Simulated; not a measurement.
# Si2Os2Nd, PBE: a self-consistent calculation at fixed positions

Program: an electronic-structure code (development build), plane waves with its own PAW datasets. The cell is strained, with displaced atoms. It was generated, and needn't be a real material.

## Input

Lengths are in Å, energies in eV and positions fractional. Keys for the starting density, mixing and convergence are left out.

```yaml
crystal:
  lattice:
    - [0.164275, 4.336182, -0.064102]
    - [4.199382, 0.164275, -0.006132]
    - [2.189103, 2.326274, -5.055046]
  atoms:
    - { symbol: Si, position: [0.355788, 0.395403, 0.252685] }
    - { symbol: Si, position: [0.570279, 0.615216, 0.796751] }
    - { symbol: Os, position: [0.741613, 0.239935, 0.508077] }
    - { symbol: Os, position: [0.255167, 0.818663, 0.472663] }
    - { symbol: Nd, position: [0.992601, 0.033593, 0.99474] }
kpoints:
  mp_grid: { grid: [5, 5, 4], shift: [0.5, 0.5, 0.5] }
magnetization:
  spin_polarized: false
scf:
  occupations: { method: fermi_dirac }
  lower_state_search: "off"
hamiltonian:
  pseudopotentials: { kind: paw }
  xc: pbe
basis:
  ecutwfc: 420
```

## Result

- Free energy: -31372.3168 eV per cell, -6274.4634 eV per atom (its zero depends on the PAW datasets)
- Energy extrapolated to zero smearing: -31372.0409 eV per cell
- Valence electrons: 54
- k-points at the start of the run: 50
- Spin: not polarised

Electrons near each atom are the smooth valence density's integral over a sphere (radii in Å: Si 1.40, Os 1.40, Nd 1.40). The spheres may overlap, only waves up to 11 Å⁻¹ are summed, and the values aren't ionic charges.

| Atom | Electrons |
|---|---|
| Si 1 | 4.09 |
| Si 2 | 3.63 |
| Os 3 | 14.84 |
| Os 4 | 14.91 |
| Nd 5 | 11.52 |

Long-wave Fourier components of the smooth valence density, as its integral over the cell times exp(-iG·r), in electrons:

| h k l | d, Å | Re | Im |
|---|---|---|---|
| 0 0 1 | 5.018 | -14.7 | -1.36 |
| 1 0 1 | 4.016 | 4.33 | 0.37 |
| 1 0 0 | 3.930 | 4.74 | -0.31 |
| 0 1 1 | 3.868 | 2.68 | -0.62 |
| 0 1 0 | 3.865 | 11.0 | -2.73 |
| 1 1 1 | 3.132 | -9.30 | 1.36 |
| 1 -1 0 | 2.900 | -8.94 | -1.21 |
| 1 0 2 | 2.685 | 9.28 | 0.94 |
| 1 1 2 | 2.684 | 21.6 | -1.44 |
| 1 1 0 | 2.631 | 20.2 | -3.43 |
| 0 1 2 | 2.616 | 6.36 | -1.03 |
| 0 1 -1 | 2.613 | 0.54 | 0.13 |
| 1 0 -1 | 2.609 | 8.31 | 0.20 |
| 1 -1 1 | 2.532 | 18.5 | 4.99 |

This state isn't known to be the ground state.
